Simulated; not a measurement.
# Sc6Sn6Co4, PBE: a self-consistent calculation at fixed positions

Program: an electronic-structure code (development build), plane waves with its own PAW datasets. The cell is a known structure type with other elements put in, at an estimated volume. It was generated, and needn't be a real material.

## Input

Lengths are in Å, energies in eV and positions fractional. Keys for the starting density, mixing and convergence are left out.

```yaml
crystal:
  lattice:
    - [4.265434, 0.0, 0.0]
    - [2.132717, -5.193202, 0.0]
    - [0.0, 0.0, -13.851678]
  atoms:
    - { symbol: Sc, position: [0.141, 0.718, 0.75] }
    - { symbol: Sc, position: [0.859, 0.282, 0.25] }
    - { symbol: Sn, position: [0.85, 0.3, 0.75] }
    - { symbol: Sn, position: [0.15, 0.7, 0.25] }
    - { symbol: Sn, position: [0.1203, 0.7594, 0.9596] }
    - { symbol: Sn, position: [0.8797, 0.2406, 0.4596] }
    - { symbol: Sn, position: [0.8797, 0.2406, 0.0404] }
    - { symbol: Sn, position: [0.1203, 0.7594, 0.5404] }
    - { symbol: Sc, position: [0.417, 0.166, 0.8895] }
    - { symbol: Sc, position: [0.583, 0.834, 0.3895] }
    - { symbol: Sc, position: [0.583, 0.834, 0.1105] }
    - { symbol: Sc, position: [0.417, 0.166, 0.6105] }
    - { symbol: Co, position: [0.7099, 0.5802, 0.9055] }
    - { symbol: Co, position: [0.2901, 0.4198, 0.4055] }
    - { symbol: Co, position: [0.2901, 0.4198, 0.0945] }
    - { symbol: Co, position: [0.7099, 0.5802, 0.5945] }
kpoints:
  mp_grid: { grid: [5, 4, 2], shift: [0.5, 0.0, 0.5] }
magnetization:
  spin_polarized: false
scf:
  occupations: { method: methfessel_paxton, width: 0.0105 }
  lower_state_search: "off"
hamiltonian:
  pseudopotentials: { kind: paw }
  xc: pbe
basis:
  ecutwfc: 420
```

## Result

- Free energy: -69471.8046 eV per cell, -4341.9878 eV per atom (its zero depends on the PAW datasets)
- Energy extrapolated to zero smearing: -69471.8046 eV per cell
- Valence electrons: 218
- k-points at the start of the run: 11
- Spin: not polarised

Electrons near each atom are the smooth valence density's integral over a sphere (radii in Å: Sc 1.40, Sn 1.40, Co 1.39). The spheres may overlap, only waves up to 11 Å⁻¹ are summed, and the values aren't ionic charges.

| Atom | Electrons |
|---|---|
| Sc 1 | 9.48 |
| Sc 2 | 9.48 |
| Sn 3 | 12.55 |
| Sn 4 | 12.55 |
| Sn 5 | 12.66 |
| Sn 6 | 12.66 |
| Sn 7 | 12.66 |
| Sn 8 | 12.66 |
| Sc 9 | 9.50 |
| Sc 10 | 9.50 |
| Sc 11 | 9.50 |
| Sc 12 | 9.50 |
| Co 13 | 16.85 |
| Co 14 | 16.85 |
| Co 15 | 16.85 |
| Co 16 | 16.85 |

Long-wave Fourier components of the smooth valence density, as its integral over the cell times exp(-iG·r), in electrons:

| h k l | d, Å | Re | Im |
|---|---|---|---|
| 0 0 2 | 6.926 | 30.1 | 0.00 |
| 0 1 0 | 5.193 | -43.7 | 0.00 |
| 0 1 1 | 4.863 | -4.11 | 0.00 |
| 0 1 -1 | 4.863 | 4.11 | 0.00 |
| 0 1 2 | 4.155 | -4.36 | 0.00 |
| 0 1 -2 | 4.155 | -4.36 | 0.00 |
| 1 0 0 | 3.946 | 9.61 | 0.00 |
| 1 1 0 | 3.946 | 9.61 | 0.00 |
| 1 0 1 | 3.795 | -18.3 | 0.00 |
| 1 0 -1 | 3.795 | 18.3 | 0.00 |
| 1 1 1 | 3.795 | 18.3 | 0.00 |
| 1 1 -1 | 3.795 | -18.3 | 0.00 |
| 0 0 4 | 3.463 | -13.7 | 0.00 |
| 0 1 3 | 3.451 | -33.3 | 0.00 |

This state isn't known to be the ground state.
